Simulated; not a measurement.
# Cd4Cl8, a composed functional: a self-consistent calculation at fixed positions

Program: an electronic-structure code (development build), plane waves with its own PAW datasets. The cell is a known structure type with other elements put in, at an estimated volume. It was generated, and needn't be a real material.

## Input

Lengths are in Å, energies in eV and positions fractional. Keys for the starting density, mixing and convergence are left out.

```yaml
crystal:
  lattice:
    - [8.978712, 0.0, 0.0]
    - [0.0, 7.652678, 0.0]
    - [0.0, 0.0, 4.521606]
  atoms:
    - { symbol: Cd, position: [0.087, 0.265, 0.25] }
    - { symbol: Cd, position: [0.913, 0.735, 0.75] }
    - { symbol: Cd, position: [0.587, 0.235, 0.75] }
    - { symbol: Cd, position: [0.413, 0.765, 0.25] }
    - { symbol: Cl, position: [0.07, 0.86, 0.25] }
    - { symbol: Cl, position: [0.93, 0.14, 0.75] }
    - { symbol: Cl, position: [0.57, 0.64, 0.75] }
    - { symbol: Cl, position: [0.43, 0.36, 0.25] }
    - { symbol: Cl, position: [0.83, 0.48, 0.25] }
    - { symbol: Cl, position: [0.17, 0.52, 0.75] }
    - { symbol: Cl, position: [0.33, 0.02, 0.75] }
    - { symbol: Cl, position: [0.67, 0.98, 0.25] }
kpoints:
  mp_grid: { grid: [2, 3, 4], shift: [0.5, 0.0, 0.5] }
magnetization:
  spin_polarized: false
scf:
  occupations: { method: fermi_dirac }
  lower_state_search: "off"
hamiltonian:
  pseudopotentials: { kind: paw }
  xc: { exchange: r2scan, correlation: pbesol }
basis:
  ecutwfc: 500
```

## Result

- Free energy: -41812.9103 eV per cell, -3484.4092 eV per atom (its zero depends on the PAW datasets)
- Energy extrapolated to zero smearing: -41812.9103 eV per cell
- Valence electrons: 136
- k-points at the start of the run: 4
- Spin: not polarised

Electrons near each atom are the smooth valence density's integral over a sphere (radii in Å: Cd 1.40, Cl 1.28). The spheres may overlap, only waves up to 11 Å⁻¹ are summed, and the values aren't ionic charges.

| Atom | Electrons |
|---|---|
| Cd 1 | 18.24 |
| Cd 2 | 18.24 |
| Cd 3 | 18.24 |
| Cd 4 | 18.24 |
| Cl 5 | 6.18 |
| Cl 6 | 6.18 |
| Cl 7 | 6.18 |
| Cl 8 | 6.18 |
| Cl 9 | 6.17 |
| Cl 10 | 6.17 |
| Cl 11 | 6.17 |
| Cl 12 | 6.17 |

Long-wave Fourier components of the smooth valence density, as the integral over the cell of the density times exp(-iG·r), in electrons:

| h k l | d, Å | Re | Im |
|---|---|---|---|
| 1 1 0 | 5.824 | -3.38 | 0.00 |
| 1 -1 0 | 5.824 | -3.38 | 0.00 |
| 2 0 0 | 4.489 | 32.1 | 0.00 |
| 1 0 1 | 4.038 | -23.5 | 0.00 |
| 1 0 -1 | 4.038 | 23.5 | 0.00 |
| 2 1 0 | 3.872 | -40.9 | 0.00 |
| 2 -1 0 | 3.872 | 40.9 | 0.00 |
| 0 2 0 | 3.826 | -45.2 | 0.00 |
| 1 1 1 | 3.572 | -39.1 | 0.00 |
| 1 1 -1 | 3.572 | 39.1 | 0.00 |
| 1 -1 1 | 3.572 | 39.1 | 0.00 |
| 1 -1 -1 | 3.572 | -39.1 | 0.00 |
| 1 2 0 | 3.520 | 9.16 | 0.00 |
| 1 -2 0 | 3.520 | -9.16 | 0.00 |

This state isn't known to be the ground state.
